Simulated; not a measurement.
# Cs2Cl2F8, r2SCAN: a self-consistent calculation at fixed positions

Program: an electronic-structure code (development build), plane waves with its own PAW datasets. The cell is a known structure type with other elements put in, at an estimated volume. It was generated, and needn't be a real material.

## Input

Lengths are in Å, energies in eV and positions fractional. Keys for the starting density, mixing and convergence are left out.

```yaml
crystal:
  lattice:
    - [0.0, 6.751975, 0.0]
    - [5.477464, 0.0, 0.0]
    - [2.738732, 3.375988, -6.095177]
  atoms:
    - { symbol: Cs, position: [0.21714, 0.21714, 0.56572] }
    - { symbol: Cs, position: [0.78286, 0.78286, 0.43428] }
    - { symbol: Cl, position: [0.5, 0.0, 0.0] }
    - { symbol: Cl, position: [0.0, 0.5, 0.0] }
    - { symbol: F, position: [0.34482, 0.84482, 0.31036] }
    - { symbol: F, position: [0.65518, 0.15518, 0.68964] }
    - { symbol: F, position: [0.30439, 0.611, 0.778] }
    - { symbol: F, position: [0.91761, 0.611, 0.778] }
    - { symbol: F, position: [0.69561, 0.389, 0.222] }
    - { symbol: F, position: [0.08239, 0.389, 0.222] }
    - { symbol: F, position: [0.7777, 0.0, 0.0] }
    - { symbol: F, position: [0.2223, 0.0, 0.0] }
kpoints:
  mp_grid: { grid: [3, 4, 3], shift: [0.0, 0.5, 0.0] }
magnetization:
  spin_polarized: false
scf:
  occupations: { method: fermi_dirac, width: 0.0155 }
  lower_state_search: "off"
hamiltonian:
  pseudopotentials: { kind: paw }
  xc: r2scan
basis:
  ecutwfc: 500
```

## Result

- Free energy: -20012.1416 eV per cell, -1667.6785 eV per atom (its zero depends on the PAW datasets)
- Energy extrapolated to zero smearing: -20012.1416 eV per cell
- Valence electrons: 88
- k-points at the start of the run: 12
- Spin: not polarised

Electrons near each atom are the smooth valence density's integral over a sphere (radii in Å: Cs 1.40, Cl 1.28, F 0.96). The spheres may overlap, only waves up to 11 Å⁻¹ are summed, and the values aren't ionic charges.

| Atom | Electrons |
|---|---|
| Cs 1 | 6.68 |
| Cs 2 | 6.68 |
| Cl 3 | 6.23 |
| Cl 4 | 6.26 |
| F 5 | 6.63 |
| F 6 | 6.63 |
| F 7 | 6.64 |
| F 8 | 6.64 |
| F 9 | 6.64 |
| F 10 | 6.64 |
| F 11 | 6.64 |
| F 12 | 6.64 |

Long-wave Fourier components of the smooth valence density, as its integral over the cell times exp(-iG·r), in electrons:

| h k l | d, Å | Re | Im |
|---|---|---|---|
| 0 0 1 | 6.095 | 12.2 | 0.00 |
| 1 0 0 | 5.907 | 4.57 | 0.00 |
| 1 0 1 | 5.907 | 4.57 | 0.00 |
| 0 1 0 | 4.996 | 2.72 | 0.00 |
| 0 1 1 | 4.996 | 2.72 | 0.00 |
| 1 -1 0 | 4.254 | -18.0 | 0.00 |
| 1 1 1 | 4.254 | -18.0 | 0.00 |
| 1 1 0 | 3.488 | -9.71 | 0.00 |
| 1 1 2 | 3.488 | -9.71 | 0.00 |
| 1 -1 1 | 3.488 | -9.71 | 0.00 |
| 1 -1 -1 | 3.488 | -9.71 | 0.00 |
| 1 0 2 | 3.482 | 4.81 | 0.00 |
| 1 0 -1 | 3.482 | 4.81 | 0.00 |
| 2 0 1 | 3.376 | -1.98 | 0.00 |

This state isn't known to be the ground state.
